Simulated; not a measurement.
# O2H2, a composed functional: a self-consistent calculation at fixed positions

Program: an electronic-structure code (development build), plane waves with its own PAW datasets. The system is an isolated atom, molecule or cluster in a periodic box.

## Input

Lengths are in Å, energies in eV and positions fractional. Keys for the starting density, mixing and convergence are left out.

```yaml
crystal:
  lattice:
    - [10.326197, 0.0, 0.0]
    - [0.0, 9.902859, 0.0]
    - [0.0, 0.0, 9.477369]
  atoms:
    - { symbol: O, position: [0.506785603, 0.554142233, 0.442963089], spin: 0.5 }
    - { symbol: O, position: [0.57567011, 0.524822302, 0.557036911], spin: 0.5 }
    - { symbol: H, position: [0.418441591, 0.565499313, 0.469917531], spin: 0.0 }
    - { symbol: H, position: [0.581558409, 0.434500687, 0.553184039], spin: 0.0 }
kpoints:
  mp_grid: { grid: [1, 1, 1], shift: [0.0, 0.0, 0.0] }
magnetization:
  spin_polarized: true
scf:
  occupations: { method: fermi_dirac }
hamiltonian:
  pseudopotentials: { kind: paw }
  xc:
    exchange: { pbe: { weight: 1.0, kappa: 0.895, mu: 0.2561 } }
    correlation: pbe
basis:
  ecutwfc: 420
total_charge: -1
```

## Result

- Free energy: -1170.8716 eV per cell, -292.7179 eV per atom (its zero depends on the PAW datasets)
- Energy extrapolated to zero smearing: -1170.8022 eV per cell
- Valence electrons: 15
- k-points at the start of the run: 1
- Spin: collinear, with every site's spin moment under 0.01 μB

Electrons near each atom are the smooth valence density's integral over a sphere (radii in Å: O 0.95, H 0.66). The spheres may overlap, only waves up to 11 Å⁻¹ are summed, and the values aren't ionic charges.

| Atom | Electrons |
|---|---|
| O 1 | 6.06 |
| O 2 | 6.11 |
| H 3 | 1.10 |
| H 4 | 1.27 |

Long-wave Fourier components of the smooth valence density, as its integral over the cell times exp(-iG·r), in electrons:

| h k l | d, Å | Re | Im |
|---|---|---|---|
| 1 0 0 | 10.326 | -12.7 | 2.93 |
| 0 1 0 | 9.903 | -13.0 | 2.90 |
| 0 0 1 | 9.477 | -12.7 | 0.12 |
| 1 1 0 | 7.147 | 11.5 | -5.63 |
| 1 -1 0 | 7.147 | 12.0 | -0.11 |
| 1 0 1 | 6.982 | 10.4 | -2.55 |
| 1 0 -1 | 6.982 | 12.5 | -2.85 |
| 0 1 1 | 6.847 | 12.2 | -2.86 |
| 0 1 -1 | 6.847 | 11.2 | -2.50 |
| 1 1 1 | 5.707 | -9.92 | 4.94 |
| 1 1 -1 | 5.707 | -10.8 | 5.25 |
| 1 -1 1 | 5.707 | -9.35 | 0.13 |
| 1 -1 -1 | 5.707 | -12.3 | 0.05 |
| 2 0 0 | 5.163 | 9.38 | -4.96 |

This state isn't known to be the ground state.
